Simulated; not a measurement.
# Mg8O8, r2SCAN +U: a self-consistent calculation at fixed positions

Program: an electronic-structure code (development build), plane waves with its own PAW datasets. The cell is a crystal's, with a point defect. It was generated, and needn't be a real material.

## Input

Lengths are in Å, energies in eV and positions fractional. Keys for the starting density, mixing and convergence are left out.

```yaml
crystal:
  lattice:
    - [0.0, 4.23649058, 4.23649058]
    - [4.23649058, 0.0, 4.23649058]
    - [4.23649058, 4.23649058, 0.0]
  atoms:
    - { symbol: Mg, position: [0.0, 0.0, 0.0] }
    - { symbol: Mg, position: [0.014346798, 0.014346798, 0.485653202] }
    - { symbol: Mg, position: [0.014346798, 0.485653202, 0.014346798] }
    - { symbol: Mg, position: [0.014346798, 0.485653202, 0.485653202] }
    - { symbol: Mg, position: [0.485653202, 0.014346798, 0.014346798] }
    - { symbol: Mg, position: [0.485653202, 0.014346798, 0.485653202] }
    - { symbol: Mg, position: [0.485653202, 0.485653202, 0.014346798] }
    - { symbol: Mg, position: [0.5, 0.5, 0.5] }
    - { symbol: O, position: [0.25, 0.25, 0.25] }
    - { symbol: O, position: [0.25, 0.25, 0.75] }
    - { symbol: O, position: [0.25, 0.75, 0.25] }
    - { symbol: O, position: [0.25, 0.75, 0.75] }
    - { symbol: O, position: [0.75, 0.25, 0.25] }
    - { symbol: O, position: [0.75, 0.25, 0.75] }
    - { symbol: O, position: [0.75, 0.75, 0.25] }
    - { symbol: O, position: [0.75, 0.75, 0.75], spin: 1.0 }
kpoints:
  mp_grid: { grid: [4, 4, 4], shift: [0.0, 0.0, 0.0] }
magnetization:
  spin_polarized: true
scf:
  occupations: { method: fermi_dirac, width: 0.0634 }
hamiltonian:
  pseudopotentials: { kind: paw }
  xc: r2scan
  hubbard:
    projectors: all-electron-ortho-atomic
    sites: [{ species: O, l: p, u_eff: 6.48 }]
basis:
  ecutwfc: 500
total_charge: 1
```

## Result

- Free energy: -19982.9172 eV per cell, -1248.9323 eV per atom (its zero depends on the PAW datasets)
- Energy extrapolated to zero smearing: -19982.9172 eV per cell
- Valence electrons: 127
- k-points at the start of the run: 36 (the crystal's symmetry wasn't imposed)
- Spin: collinear
- Total spin moment of the cell: about 1.0 μB

Electrons near each atom are the smooth valence density's integral over a sphere (radii in Å: Mg 1.40, O 0.95). The spheres may overlap, only waves up to 11 Å⁻¹ are summed, and the values aren't ionic charges. The spin moments are the program's own, from other spheres that don't overlap.

| Atom | Electrons | Spin moment, μB |
|---|---|---|
| Mg 1 | 9.57 | 0.00 |
| Mg 2 | 9.62 | 0.00 |
| Mg 3 | 9.62 | 0.00 |
| Mg 4 | 9.58 | 0.00 |
| Mg 5 | 9.58 | 0.00 |
| Mg 6 | 9.62 | 0.00 |
| Mg 7 | 9.62 | 0.00 |
| Mg 8 | 9.57 | 0.00 |
| O 9 | 5.98 | 0.00 |
| O 10 | 5.86 | 0.02 |
| O 11 | 5.86 | 0.02 |
| O 12 | 5.87 | 0.00 |
| O 13 | 5.87 | 0.00 |
| O 14 | 5.86 | 0.02 |
| O 15 | 5.86 | 0.02 |
| O 16 | 5.52 | 0.84 |

Long-wave Fourier components of the smooth valence density, as its integral over the cell times exp(-iG·r), in electrons:

| h k l | d, Å | Re | Im |
|---|---|---|---|
| 0 0 1 | 4.892 | 0.00 | -4.81 |
| 0 1 0 | 4.892 | 0.00 | -4.81 |
| 1 0 0 | 4.892 | 0.00 | -4.81 |
| 1 1 1 | 4.892 | 0.00 | 4.81 |
| 1 0 1 | 4.237 | 0.22 | 0.00 |
| 1 1 0 | 4.237 | 0.22 | 0.00 |
| 0 1 -1 | 2.996 | 0.12 | 0.00 |
| 1 0 -1 | 2.996 | 0.25 | 0.00 |
| 1 1 2 | 2.996 | 0.25 | 0.00 |
| 1 2 1 | 2.996 | 0.25 | 0.00 |
| 1 -1 0 | 2.996 | 0.25 | 0.00 |
| 2 1 1 | 2.996 | 0.12 | 0.00 |
| 0 1 2 | 2.555 | 0.00 | -1.10 |
| 0 2 1 | 2.555 | 0.00 | -1.10 |

This state isn't known to be the ground state.
